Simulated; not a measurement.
# GePr, a composed functional: a self-consistent calculation at fixed positions

Program: an electronic-structure code (development build), plane waves with its own PAW datasets. The cell is a known structure type with other elements put in, at an estimated volume. It was generated, and needn't be a real material.

## Input

Lengths are in Å, energies in eV and positions fractional. Keys for the starting density, mixing and convergence are left out.

```yaml
crystal:
  lattice:
    - [0.0, 2.907388, 2.907388]
    - [2.907388, 0.0, 2.907388]
    - [2.907388, 2.907388, 0.0]
  atoms:
    - { symbol: Ge, position: [0.5, 0.5, 0.5] }
    - { symbol: Pr, position: [0.0, 0.0, 0.0] }
kpoints:
  mp_grid: { grid: [5, 5, 5], shift: [0.0, 0.0, 0.0] }
magnetization:
  spin_polarized: false
scf:
  occupations: { method: cold, width: 0.0699 }
  lower_state_search: standard
hamiltonian:
  pseudopotentials: { kind: paw }
  xc: { exchange: r2scan, correlation: pbesol }
basis:
  ecutwfc: 500
```

## Result

- Free energy: -11267.3336 eV per cell, -5633.6668 eV per atom (its zero depends on the PAW datasets)
- Energy extrapolated to zero smearing: -11267.3318 eV per cell
- Valence electrons: 27
- k-points at the start of the run: 10
- Spin: not polarised

Electrons near each atom are the smooth valence density's integral over a sphere (radii in Å: Ge 1.40, Pr 1.40). The spheres may overlap, only waves up to 11 Å⁻¹ are summed, and the values aren't ionic charges.

| Atom | Electrons |
|---|---|
| Ge 1 | 13.16 |
| Pr 2 | 10.35 |

Long-wave Fourier components of the smooth valence density, as the integral over the cell of the density times exp(-iG·r), in electrons:

| h k l | d, Å | Re | Im |
|---|---|---|---|
| 0 1 0 | 3.357 | -3.99 | 0.00 |
| 1 0 0 | 3.357 | -3.99 | 0.00 |
| 0 0 1 | 3.357 | -3.99 | 0.00 |
| 1 1 1 | 3.357 | -3.99 | 0.00 |
| 0 1 1 | 2.907 | 14.8 | 0.00 |
| 1 0 1 | 2.907 | 14.8 | 0.00 |
| 1 1 0 | 2.907 | 14.8 | 0.00 |
| 1 -1 0 | 2.056 | 9.96 | 0.00 |
| 0 1 -1 | 2.056 | 9.96 | 0.00 |
| 1 0 -1 | 2.056 | 9.96 | 0.00 |
| 1 2 1 | 2.056 | 9.96 | 0.00 |
| 2 1 1 | 2.056 | 9.96 | 0.00 |
| 1 1 2 | 2.056 | 9.96 | 0.00 |
| 1 -1 1 | 1.753 | -5.02 | 0.00 |

This state isn't known to be the ground state. Spin polarisation was switched off, and a magnetic state may lie much lower.
